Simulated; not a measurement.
# O4Ga2Ge2, BLYP: a self-consistent calculation at fixed positions

Program: an electronic-structure code (development build), plane waves with its own PAW datasets. The cell is a known structure type with other elements put in, then strained and with its atoms displaced. It was generated, and needn't be a real material.

## Input

Lengths are in Å, energies in eV and positions fractional. Keys for the starting density, mixing and convergence are left out.

```yaml
crystal:
  lattice:
    - [3.072771, 0.078073, 0.022335]
    - [-1.468772, 2.644595, 0.024709]
    - [0.091635, 0.169964, 12.76631]
  atoms:
    - { symbol: O, position: [0.340622, 0.608264, 0.066508] }
    - { symbol: O, position: [0.68694, 0.348867, 0.571585] }
    - { symbol: O, position: [0.236282, 0.528907, 0.443314] }
    - { symbol: O, position: [0.661017, 0.365197, 0.946426] }
    - { symbol: Ga, position: [0.970343, 0.940199, 0.011498] }
    - { symbol: Ga, position: [0.951857, 0.914622, 0.504895] }
    - { symbol: Ge, position: [0.241081, 0.603082, 0.23455] }
    - { symbol: Ge, position: [0.649082, 0.326901, 0.733754] }
kpoints:
  mp_grid: { grid: [7, 7, 2], shift: [0.5, 0.0, 0.5] }
magnetization:
  spin_polarized: false
scf:
  occupations: { method: gaussian, width: 0.2361 }
  lower_state_search: "off"
hamiltonian:
  pseudopotentials: { kind: paw }
  xc: blyp
basis:
  ecutwfc: 420
```

## Result

- Free energy: -18470.5086 eV per cell, -2308.8136 eV per atom (its zero depends on the PAW datasets)
- Energy extrapolated to zero smearing: -18470.4893 eV per cell
- Valence electrons: 78
- k-points at the start of the run: 49
- Spin: not polarised

Electrons near each atom are the smooth valence density's integral over a sphere (radii in Å: O 0.95, Ga 1.40, Ge 1.40). The spheres may overlap, only waves up to 11 Å⁻¹ are summed, and the values aren't ionic charges.

| Atom | Electrons |
|---|---|
| O 1 | 5.81 |
| O 2 | 5.85 |
| O 3 | 5.78 |
| O 4 | 5.78 |
| Ga 5 | 13.46 |
| Ga 6 | 13.58 |
| Ge 7 | 12.60 |
| Ge 8 | 12.63 |

Long-wave Fourier components of the smooth valence density, as its integral over the cell times exp(-iG·r), in electrons:

| h k l | d, Å | Re | Im |
|---|---|---|---|
| 0 0 1 | 12.762 | 0.03 | -0.46 |
| 0 0 2 | 6.381 | 14.6 | -8.60 |
| 0 0 3 | 4.254 | 0.71 | -1.21 |
| 0 0 4 | 3.191 | 36.7 | 3.95 |
| 1 0 0 | 2.724 | 5.91 | 2.09 |
| 0 1 0 | 2.680 | -8.78 | 1.73 |
| 1 0 1 | 2.677 | -24.0 | -8.73 |
| 1 0 -1 | 2.650 | 19.4 | 4.79 |
| 0 1 1 | 2.637 | 17.8 | 5.23 |
| 0 1 -1 | 2.609 | -16.1 | -1.49 |
| 1 -1 0 | 2.608 | 1.91 | -4.09 |
| 1 -1 -1 | 2.556 | -18.7 | 0.49 |
| 1 -1 1 | 2.554 | 21.3 | 1.94 |
| 0 0 5 | 2.552 | 0.30 | -2.04 |

This state isn't known to be the ground state.
